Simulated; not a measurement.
# Cu2Pt2Se2, r2SCAN: a self-consistent calculation at fixed positions

Program: an electronic-structure code (development build), plane waves with its own PAW datasets. The cell is a known structure type with other elements put in, then strained and with its atoms displaced. It was generated, and needn't be a real material.

## Input

Lengths are in Å, energies in eV and positions fractional. Keys for the starting density, mixing and convergence are left out.

```yaml
crystal:
  lattice:
    - [2.031393, 3.343663, 0.014303]
    - [2.056165, -3.358859, 0.010487]
    - [-0.048657, -0.004594, -8.067994]
  atoms:
    - { symbol: Cu, position: [0.450457, 0.545929, 0.742521] }
    - { symbol: Cu, position: [0.579484, 0.455913, 0.259047] }
    - { symbol: Pt, position: [0.005808, 0.020355, 0.503694] }
    - { symbol: Pt, position: [0.02091, 0.007663, 0.999017] }
    - { symbol: Se, position: [0.826183, 0.244234, 0.748323] }
    - { symbol: Se, position: [0.229424, 0.798713, 0.247326] }
kpoints:
  mp_grid: { grid: [5, 5, 3], shift: [0.5, 0.0, 0.0] }
magnetization:
  spin_polarized: false
scf:
  occupations: { method: fermi_dirac }
  lower_state_search: "off"
hamiltonian:
  pseudopotentials: { kind: paw }
  xc: r2scan
basis:
  ecutwfc: 500
```

## Result

- Free energy: -49290.8140 eV per cell, -8215.1357 eV per atom (its zero depends on the PAW datasets)
- Energy extrapolated to zero smearing: -49290.7189 eV per cell
- Valence electrons: 106
- k-points at the start of the run: 38
- Spin: not polarised

Electrons near each atom are the smooth valence density's integral over a sphere (radii in Å: Cu 1.40, Pt 1.40, Se 1.40). The spheres may overlap, only waves up to 11 Å⁻¹ are summed, and the values aren't ionic charges.

| Atom | Electrons |
|---|---|
| Cu 1 | 18.84 |
| Cu 2 | 18.75 |
| Pt 3 | 16.90 |
| Pt 4 | 16.90 |
| Se 5 | 15.49 |
| Se 6 | 15.38 |

Long-wave Fourier components of the smooth valence density, as its integral over the cell times exp(-iG·r), in electrons:

| h k l | d, Å | Re | Im |
|---|---|---|---|
| 0 0 1 | 8.068 | -1.79 | 0.50 |
| 0 0 2 | 4.034 | -30.4 | -0.85 |
| 0 1 0 | 3.501 | -1.18 | -2.56 |
| 1 0 0 | 3.478 | 3.14 | -0.64 |
| 1 -1 0 | 3.351 | 26.6 | -1.16 |
| 0 1 -1 | 3.223 | -12.1 | 3.88 |
| 1 0 -1 | 3.207 | 10.7 | -4.55 |
| 0 1 1 | 3.200 | 15.3 | -1.35 |
| 1 0 1 | 3.181 | -8.05 | 1.39 |
| 1 -1 -1 | 3.096 | 27.4 | -4.30 |
| 1 -1 1 | 3.094 | -29.9 | 0.49 |
| 0 0 3 | 2.689 | 4.13 | 0.83 |
| 0 1 -2 | 2.657 | 41.1 | -0.67 |
| 1 0 -2 | 2.648 | 39.4 | -2.27 |

This state isn't known to be the ground state.
